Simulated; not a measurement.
# Ga4Cl8H4, a composed functional: a self-consistent calculation at fixed positions

Program: an electronic-structure code (development build), plane waves with its own PAW datasets. The cell is a known structure type with other elements put in, at an estimated volume, with no exact symmetry. It was generated, and needn't be a real material.

## Input

Lengths are in Å, energies in eV and positions fractional. Keys for the starting density, mixing and convergence are left out.

```yaml
crystal:
  lattice:
    - [6.44732209, 0.12351877, 0.04960207]
    - [3.10485187, -6.33352715, -0.00310622]
    - [0.55234389, -0.03411868, -9.97778929]
  atoms:
    - { symbol: Ga, position: [0.355819, 0.712176, 0.447923] }
    - { symbol: Ga, position: [0.921243, 0.735361, 0.063695] }
    - { symbol: Ga, position: [0.682522, 0.235906, 0.596476] }
    - { symbol: Ga, position: [0.086398, 0.252334, 0.926358] }
    - { symbol: Cl, position: [0.969196, 0.790468, 0.410055] }
    - { symbol: Cl, position: [0.239114, 0.780364, 0.081895] }
    - { symbol: Cl, position: [0.034266, 0.211984, 0.567493] }
    - { symbol: Cl, position: [0.763384, 0.222951, 0.910719] }
    - { symbol: Cl, position: [0.437965, 0.629746, 0.642615] }
    - { symbol: Cl, position: [0.911784, 0.633544, 0.854085] }
    - { symbol: Cl, position: [0.581807, 0.351849, 0.37118] }
    - { symbol: Cl, position: [0.051359, 0.359767, 0.152715] }
    - { symbol: H, position: [0.404578, 0.896161, 0.371805] }
    - { symbol: H, position: [0.695999, 0.894687, 0.114551] }
    - { symbol: H, position: [0.605521, 0.111116, 0.626016] }
    - { symbol: H, position: [0.286806, 0.113812, 0.861941] }
kpoints:
  mp_grid: { grid: [3, 3, 2], shift: [0.5, 0.0, 0.5] }
magnetization:
  spin_polarized: false
scf:
  occupations: { method: fermi_dirac, width: 0.0241 }
  lower_state_search: "off"
hamiltonian:
  pseudopotentials: { kind: paw }
  xc: { exchange: r2scan, correlation: pbesol }
basis:
  ecutwfc: 500
```

## Result

- Free energy: -23950.3584 eV per cell, -1496.8974 eV per atom (its zero depends on the PAW datasets)
- Energy extrapolated to zero smearing: -23950.3584 eV per cell
- Valence electrons: 112
- k-points at the start of the run: 9
- Spin: not polarised

Electrons near each atom are the smooth valence density's integral over a sphere (radii in Å: Ga 1.40, Cl 1.28, H 0.66). The spheres may overlap, only waves up to 11 Å⁻¹ are summed, and the values aren't ionic charges.

| Atom | Electrons |
|---|---|
| Ga 1 | 12.27 |
| Ga 2 | 12.20 |
| Ga 3 | 12.36 |
| Ga 4 | 12.23 |
| Cl 5 | 6.22 |
| Cl 6 | 6.24 |
| Cl 7 | 6.25 |
| Cl 8 | 6.27 |
| Cl 9 | 6.37 |
| Cl 10 | 6.26 |
| Cl 11 | 6.25 |
| Cl 12 | 6.20 |
| H 13 | 0.63 |
| H 14 | 0.70 |
| H 15 | 0.93 |
| H 16 | 0.76 |

Long-wave Fourier components of the smooth valence density, as its integral over the cell times exp(-iG·r), in electrons:

| h k l | d, Å | Re | Im |
|---|---|---|---|
| 0 0 1 | 9.982 | -0.61 | 3.34 |
| 0 1 0 | 6.392 | -10.5 | -0.94 |
| 1 0 0 | 5.839 | 18.6 | 2.71 |
| 1 1 0 | 5.663 | 18.1 | -1.03 |
| 0 1 1 | 5.404 | 18.5 | 1.18 |
| 0 1 -1 | 5.362 | -18.0 | -0.62 |
| 1 0 1 | 5.129 | 23.3 | -1.59 |
| 1 1 1 | 5.025 | -24.9 | 1.25 |
| 0 0 2 | 4.991 | 33.1 | -1.22 |
| 1 0 -1 | 4.956 | 39.3 | 1.48 |
| 1 1 -1 | 4.831 | -38.6 | -2.63 |
| 0 1 2 | 3.950 | 2.99 | 3.03 |
| 0 1 -2 | 3.917 | 1.47 | 5.91 |
| 1 0 2 | 3.870 | 15.0 | -1.75 |

This state isn't known to be the ground state.
